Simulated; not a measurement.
# Se2TlCe2, a composed functional: a self-consistent calculation at fixed positions

Program: an electronic-structure code (development build), plane waves with its own PAW datasets. The cell is disordered. It was generated, and needn't be a real material.

## Input

Lengths are in Å, energies in eV and positions fractional. Keys for the starting density, mixing and convergence are left out.

```yaml
crystal:
  lattice:
    - [5.232495, 0.01303, -1.063223]
    - [-0.513768, 5.229213, 0.369272]
    - [-0.510556, -0.310856, 5.724187]
  atoms:
    - { symbol: Se, position: [0.863196, 0.540205, 0.513209] }
    - { symbol: Se, position: [0.665669, 0.068643, 0.450017] }
    - { symbol: Tl, position: [0.110347, 0.950634, 0.797717] }
    - { symbol: Ce, position: [0.283854, 0.589835, 0.273967] }
    - { symbol: Ce, position: [0.638833, 0.341869, 0.915825] }
kpoints:
  mp_grid: { grid: [4, 4, 3], shift: [0.0, 0.0, 0.5] }
magnetization:
  spin_polarized: false
scf:
  occupations: { method: methfessel_paxton, width: 0.0612 }
  lower_state_search: standard
hamiltonian:
  pseudopotentials: { kind: paw }
  xc: { exchange: r2scan, correlation: pbesol }
basis:
  ecutwfc: 500
```

## Result

- Free energy: -35642.7219 eV per cell, -7128.5444 eV per atom (its zero depends on the PAW datasets)
- Energy extrapolated to zero smearing: -35642.7215 eV per cell
- Valence electrons: 69
- k-points at the start of the run: 26
- Spin: not polarised

Electrons near each atom are the smooth valence density's integral over a sphere (radii in Å: Se 1.40, Tl 1.40, Ce 1.40). The spheres may overlap, only waves up to 11 Å⁻¹ are summed, and the values aren't ionic charges.

| Atom | Electrons |
|---|---|
| Se 1 | 15.21 |
| Se 2 | 15.12 |
| Tl 3 | 11.36 |
| Ce 4 | 9.31 |
| Ce 5 | 9.28 |

Long-wave Fourier components of the smooth valence density, as its integral over the cell times exp(-iG·r), in electrons:

| h k l | d, Å | Re | Im |
|---|---|---|---|
| 0 0 1 | 5.516 | -18.2 | 2.75 |
| 0 1 0 | 5.237 | -2.53 | -1.67 |
| 1 0 0 | 5.090 | 2.88 | 14.1 |
| 1 0 -1 | 4.419 | -2.49 | -25.7 |
| 1 -1 0 | 3.857 | -15.3 | -11.5 |
| 0 1 -1 | 3.810 | -0.13 | -9.27 |
| 0 1 1 | 3.787 | 3.20 | 4.42 |
| 1 -1 -1 | 3.530 | -2.88 | -11.3 |
| 1 1 0 | 3.473 | 5.83 | 6.70 |
| 1 0 1 | 3.302 | -2.80 | -8.07 |
| 1 1 -1 | 3.243 | 6.28 | -10.3 |
| 1 -1 1 | 2.888 | 27.3 | 4.35 |
| 1 0 -2 | 2.778 | 1.14 | 27.3 |
| 0 0 2 | 2.758 | 11.5 | 12.6 |

This state isn't known to be the ground state.
